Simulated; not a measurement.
# Na3Te3Si3Mo, PBE: a self-consistent calculation at fixed positions

Program: an electronic-structure code (development build), plane waves with its own PAW datasets. The cell is a known structure type with other elements put in, at an estimated volume. It was generated, and needn't be a real material.

## Input

Lengths are in Å, energies in eV and positions fractional. Keys for the starting density, mixing and convergence are left out.

```yaml
crystal:
  lattice:
    - [0.0, -3.827053, 5.505702]
    - [3.233717, -2.046806, -5.505702]
    - [6.951611, 0.0, 0.0]
  atoms:
    - { symbol: Na, position: [0.2275, 0.455, 0.3175] }
    - { symbol: Te, position: [0.8246, 0.9566, 0.6908] }
    - { symbol: Te, position: [0.3526, 0.1772, 0.6908] }
    - { symbol: Te, position: [0.132, 0.4846, 0.6908] }
    - { symbol: Si, position: [0.2542, 0.1548, 0.1533] }
    - { symbol: Si, position: [0.6919, 0.9461, 0.1533] }
    - { symbol: Si, position: [0.9006, 0.5925, 0.1533] }
    - { symbol: Mo, position: [0.0, 0.0, 0.0] }
    - { symbol: Na, position: [0.7349, 0.4698, 0.7953] }
    - { symbol: Na, position: [0.51, 0.02, 0.47] }
kpoints:
  mp_grid: { grid: [3, 4, 3], shift: [0.5, 0.0, 0.0] }
magnetization:
  spin_polarized: false
scf:
  occupations: { method: fermi_dirac }
  lower_state_search: "off"
hamiltonian:
  pseudopotentials: { kind: paw }
  xc: pbe
basis:
  ecutwfc: 420
```

## Result

- Free energy: -32254.3700 eV per cell, -3225.4370 eV per atom (its zero depends on the PAW datasets)
- Energy extrapolated to zero smearing: -32254.3064 eV per cell
- Valence electrons: 101
- k-points at the start of the run: 19
- Spin: not polarised

Electrons near each atom are the smooth valence density's integral over a sphere (radii in Å: Na 1.40, Te 1.40, Si 1.40, Mo 1.40). The spheres may overlap, only waves up to 11 Å⁻¹ are summed, and the values aren't ionic charges.

| Atom | Electrons |
|---|---|
| Na 1 | 8.53 |
| Te 2 | 14.28 |
| Te 3 | 14.28 |
| Te 4 | 14.29 |
| Si 5 | 3.44 |
| Si 6 | 3.44 |
| Si 7 | 3.44 |
| Mo 8 | 14.00 |
| Na 9 | 8.57 |
| Na 10 | 8.62 |

Long-wave Fourier components of the smooth valence density, as its integral over the cell times exp(-iG·r), in electrons:

| h k l | d, Å | Re | Im |
|---|---|---|---|
| 0 0 1 | 5.774 | -7.10 | 29.8 |
| 1 0 0 | 5.506 | 12.3 | -6.60 |
| 0 1 1 | 5.506 | 12.3 | 6.60 |
| 1 -1 0 | 5.506 | 12.3 | 6.61 |
| 1 0 1 | 4.823 | 10.6 | 13.6 |
| 1 -1 -1 | 4.823 | 10.6 | -13.6 |
| 0 1 0 | 4.823 | 10.6 | -13.6 |
| 0 1 2 | 3.471 | 19.6 | -3.09 |
| 1 0 -1 | 3.471 | 19.6 | 3.09 |
| 1 -1 1 | 3.471 | 19.6 | -3.09 |
| 2 -1 0 | 3.353 | 15.9 | 18.7 |
| 1 1 1 | 3.353 | 15.9 | -18.6 |
| 1 -2 -1 | 3.353 | 15.9 | -18.6 |
| 1 -1 -2 | 2.975 | -4.33 | 2.58 |

This state isn't known to be the ground state.
